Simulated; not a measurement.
# Ru5Lu5, PBEsol: a self-consistent calculation at fixed positions

Program: an electronic-structure code (development build), plane waves with its own PAW datasets. The cell is a slab in vacuum. It was generated, and needn't be a real material.

## Input

Lengths are in Å, energies in eV and positions fractional. Keys for the starting density, mixing and convergence are left out.

```yaml
crystal:
  lattice:
    - [3.45479, 0.0, 0.0]
    - [0.130303, -3.339135, 0.0]
    - [0.0, 0.0, 28.637695]
  atoms:
    - { symbol: Ru, position: [0.50943, 0.489211, 0.028304] }
    - { symbol: Ru, position: [0.521247, 0.460687, 0.147782] }
    - { symbol: Ru, position: [0.54802, 0.460274, 0.266633] }
    - { symbol: Ru, position: [0.56285, 0.413696, 0.382694] }
    - { symbol: Ru, position: [0.5851, 0.405491, 0.503168] }
    - { symbol: Lu, position: [0.008444, 0.996363, 0.089894] }
    - { symbol: Lu, position: [0.028446, 0.952152, 0.20412] }
    - { symbol: Lu, position: [0.038418, 0.939046, 0.325717] }
    - { symbol: Lu, position: [0.070984, 0.890468, 0.443959] }
    - { symbol: Lu, position: [0.085846, 0.882918, 0.56122] }
kpoints:
  mp_grid: { grid: [5, 5, 1], shift: [0.5, 0.5, 0.0] }
magnetization:
  spin_polarized: false
scf:
  occupations: { method: fermi_dirac }
  lower_state_search: "off"
hamiltonian:
  pseudopotentials: { kind: paw }
  xc: pbesol
basis:
  ecutwfc: 420
```

## Result

- Free energy: -102139.2639 eV per cell, -10213.9264 eV per atom (its zero depends on the PAW datasets)
- Energy extrapolated to zero smearing: -102139.0693 eV per cell
- Valence electrons: 205
- k-points at the start of the run: 13
- Spin: not polarised

Electrons near each atom are the smooth valence density's integral over a sphere (radii in Å: Ru 1.40, Lu 1.40). The spheres may overlap, only waves up to 11 Å⁻¹ are summed, and the values aren't ionic charges.

| Atom | Electrons |
|---|---|
| Ru 1 | 14.72 |
| Ru 2 | 15.10 |
| Ru 3 | 15.01 |
| Ru 4 | 15.06 |
| Ru 5 | 15.06 |
| Lu 6 | 23.03 |
| Lu 7 | 23.06 |
| Lu 8 | 23.08 |
| Lu 9 | 23.04 |
| Lu 10 | 22.90 |

Long-wave Fourier components of the smooth valence density, as the integral over the cell of the density times exp(-iG·r), in electrons:

| h k l | d, Å | Re | Im |
|---|---|---|---|
| 0 0 1 | 28.638 | -33.9 | -100 |
| 0 0 2 | 14.319 | 24.1 | -18.9 |
| 0 0 3 | 9.546 | -21.5 | -13.6 |
| 0 0 4 | 7.159 | 4.07 | -24.7 |
| 0 0 5 | 5.728 | -3.83 | 4.88 |
| 0 0 6 | 4.773 | -7.12 | -16.7 |
| 0 0 7 | 4.091 | 4.47 | -9.98 |
| 0 0 8 | 3.580 | -33.1 | 13.4 |
| 1 0 0 | 3.452 | 36.0 | -11.1 |
| 1 0 1 | 3.427 | -16.5 | -6.81 |
| 1 0 -1 | 3.427 | -17.2 | 24.9 |
| 1 0 2 | 3.356 | -4.17 | -14.6 |
| 1 0 -2 | 3.356 | 2.57 | 4.63 |
| 0 1 0 | 3.339 | 31.2 | 19.0 |

This state isn't known to be the ground state.
